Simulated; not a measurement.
# V4Ga4O12, PBE +U: a self-consistent calculation at fixed positions

Program: an electronic-structure code (development build), plane waves with its own PAW datasets. The cell is a known structure type with other elements put in, at an estimated volume. It was generated, and needn't be a real material.

## Input

Lengths are in Å, energies in eV and positions fractional. Keys for the starting density, mixing and convergence are left out.

```yaml
crystal:
  lattice:
    - [5.05994548, -2.92135943, 5.28236107]
    - [-2.52997224, 4.38204463, 0.0]
    - [5.05994548, 2.92135943, -5.28236107]
  atoms:
    - { symbol: V, position: [0.0, 0.0, 0.0] }
    - { symbol: V, position: [0.5, 0.0, 0.5] }
    - { symbol: V, position: [0.0, 0.0, 0.5] }
    - { symbol: V, position: [0.5, 0.0, 0.0] }
    - { symbol: Ga, position: [0.0, 0.5, 0.25] }
    - { symbol: Ga, position: [0.5, 0.5, 0.75] }
    - { symbol: Ga, position: [0.0, 0.5, 0.75] }
    - { symbol: Ga, position: [0.5, 0.5, 0.25] }
    - { symbol: O, position: [0.14919, 0.5, 0.39919] }
    - { symbol: O, position: [0.64919, 0.5, 0.89919] }
    - { symbol: O, position: [0.0, 0.79838, 0.25] }
    - { symbol: O, position: [0.5, 0.79838, 0.75] }
    - { symbol: O, position: [0.35081, 0.20162, 0.60081] }
    - { symbol: O, position: [0.85081, 0.20162, 0.10081] }
    - { symbol: O, position: [0.35081, 0.5, 0.10081] }
    - { symbol: O, position: [0.85081, 0.5, 0.60081] }
    - { symbol: O, position: [0.0, 0.20162, 0.75] }
    - { symbol: O, position: [0.5, 0.20162, 0.25] }
    - { symbol: O, position: [0.14919, 0.79838, 0.89919] }
    - { symbol: O, position: [0.64919, 0.79838, 0.39919] }
kpoints:
  mp_grid: { grid: [3, 5, 3], shift: [0.5, 0.0, 0.0] }
magnetization:
  spin_polarized: true
scf:
  occupations: { method: fermi_dirac }
hamiltonian:
  pseudopotentials: { kind: paw }
  xc: pbe
  hubbard:
    projectors: all-electron-ortho-atomic
    sites: [{ species: V, l: d, u: 6.2, j: 0.65 }]
basis:
  ecutwfc: 420
```

## Result

- Free energy: -33564.0176 eV per cell, -1678.2009 eV per atom (its zero depends on the PAW datasets)
- Energy extrapolated to zero smearing: -33564.0176 eV per cell
- Valence electrons: 176
- k-points at the start of the run: 23 (the crystal's symmetry wasn't imposed)
- Spin: collinear
- Total spin moment of the cell: about 8.1 μB

Electrons near each atom are the smooth valence density's integral over a sphere (radii in Å: V 1.40, Ga 1.40, O 0.95). The spheres may overlap, only waves up to 11 Å⁻¹ are summed, and the values aren't ionic charges. The spin moments are the program's own, from other spheres that don't overlap.

| Atom | Electrons | Spin moment, μB |
|---|---|---|
| V 1 | 11.67 | 1.70 |
| V 2 | 11.67 | 1.70 |
| V 3 | 11.67 | 1.70 |
| V 4 | 11.67 | 1.70 |
| Ga 5 | 16.78 | 0.00 |
| Ga 6 | 16.78 | 0.00 |
| Ga 7 | 16.78 | 0.00 |
| Ga 8 | 16.78 | 0.00 |
| O 9 | 5.97 | -0.01 |
| O 10 | 5.97 | -0.01 |
| O 11 | 5.97 | -0.01 |
| O 12 | 5.97 | -0.01 |
| O 13 | 5.97 | -0.01 |
| O 14 | 5.97 | -0.01 |
| O 15 | 5.97 | -0.01 |
| O 16 | 5.97 | -0.01 |
| O 17 | 5.97 | -0.01 |
| O 18 | 5.97 | -0.01 |
| O 19 | 5.97 | -0.01 |
| O 20 | 5.97 | -0.01 |

Long-wave Fourier components of the smooth valence density, as its integral over the cell times exp(-iG·r), in electrons:

| h k l | d, Å | Re | Im |
|---|---|---|---|
| 0 1 0 | 3.835 | -10.8 | 0.00 |
| 0 0 2 | 3.835 | -10.8 | 0.00 |
| 2 -1 0 | 3.835 | -10.8 | 0.00 |
| 2 0 0 | 2.939 | 74.8 | 0.00 |
| 0 1 -2 | 2.939 | 74.8 | 0.00 |
| 2 -1 -2 | 2.939 | 74.8 | 0.00 |
| 2 0 -2 | 2.641 | -54.0 | 0.00 |
| 0 1 2 | 2.530 | 38.3 | 0.00 |
| 2 -2 0 | 2.530 | 38.3 | 0.00 |
| 2 -1 2 | 2.530 | 38.3 | 0.00 |
| 1 1 1 | 2.282 | 35.9 | 0.00 |
| 1 -2 1 | 2.282 | -35.9 | 0.00 |
| 1 -1 -3 | 2.282 | -35.9 | 0.00 |
| 3 -2 -1 | 2.282 | 35.9 | 0.00 |

This state isn't known to be the ground state.
